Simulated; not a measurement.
# Ba3In2Br2O5, PBE: a self-consistent calculation at fixed positions

Program: an electronic-structure code (development build), plane waves with its own PAW datasets. The cell is disordered. It was generated, and needn't be a real material.

## Input

Lengths are in Å, energies in eV and positions fractional. Keys for the starting density, mixing and convergence are left out.

```yaml
crystal:
  lattice:
    - [6.103416, -1.348805, 0.044271]
    - [0.252284, 6.008449, 0.667266]
    - [-0.336094, 0.195686, 6.952213]
  atoms:
    - { symbol: Ba, position: [0.551382, 0.463227, 0.332374] }
    - { symbol: Ba, position: [0.08743, 0.05069, 0.620742] }
    - { symbol: Ba, position: [0.599673, 0.036594, 0.899196] }
    - { symbol: In, position: [0.867767, 0.548924, 0.827944] }
    - { symbol: In, position: [0.064596, 0.569995, 0.455983] }
    - { symbol: Br, position: [0.340032, 0.96787, 0.274208] }
    - { symbol: Br, position: [0.206773, 0.669705, 0.056118] }
    - { symbol: O, position: [0.112433, 0.312402, 0.2459] }
    - { symbol: O, position: [0.396631, 0.765236, 0.551057] }
    - { symbol: O, position: [0.862758, 0.747862, 0.093645] }
    - { symbol: O, position: [0.469536, 0.587586, 0.775978] }
    - { symbol: O, position: [0.687742, 0.769342, 0.597729] }
kpoints:
  mp_grid: { grid: [3, 3, 3], shift: [0.5, 0.5, 0.5] }
magnetization:
  spin_polarized: false
scf:
  occupations: { method: fermi_dirac }
  lower_state_search: "off"
hamiltonian:
  pseudopotentials: { kind: paw }
  xc: pbe
basis:
  ecutwfc: 420
```

## Result

- Free energy: -37440.4389 eV per cell, -3120.0366 eV per atom (its zero depends on the PAW datasets)
- Energy extrapolated to zero smearing: -37440.3261 eV per cell
- Valence electrons: 100
- k-points at the start of the run: 14
- Spin: not polarised

Electrons near each atom are the smooth valence density's integral over a sphere (radii in Å: Ba 1.40, In 1.40, Br 1.40, O 0.95). The spheres may overlap, only waves up to 11 Å⁻¹ are summed, and the values aren't ionic charges.

| Atom | Electrons |
|---|---|
| Ba 1 | 7.41 |
| Ba 2 | 7.42 |
| Ba 3 | 7.40 |
| In 4 | 11.51 |
| In 5 | 11.51 |
| Br 6 | 6.29 |
| Br 7 | 6.25 |
| O 8 | 5.47 |
| O 9 | 5.46 |
| O 10 | 5.49 |
| O 11 | 5.36 |
| O 12 | 5.47 |

Long-wave Fourier components of the smooth valence density, as its integral over the cell times exp(-iG·r), in electrons:

| h k l | d, Å | Re | Im |
|---|---|---|---|
| 0 0 1 | 6.896 | -8.35 | 3.95 |
| 1 0 0 | 6.155 | 5.51 | -2.16 |
| 0 1 0 | 5.909 | -16.7 | 23.1 |
| 0 1 1 | 4.807 | -4.79 | -1.55 |
| 1 -1 0 | 4.674 | -5.96 | -2.18 |
| 1 0 -1 | 4.646 | 12.5 | 12.4 |
| 1 0 1 | 4.540 | -14.5 | 7.04 |
| 0 1 -1 | 4.224 | 10.4 | -2.65 |
| 1 -1 -1 | 4.106 | -1.72 | -7.41 |
| 1 1 0 | 3.944 | -13.7 | -5.86 |
| 1 -1 1 | 3.669 | -2.57 | -4.83 |
| 1 1 1 | 3.535 | 3.21 | 8.28 |
| 0 0 2 | 3.448 | -1.04 | 3.23 |
| 1 1 -1 | 3.322 | -8.59 | 5.42 |

This state isn't known to be the ground state.
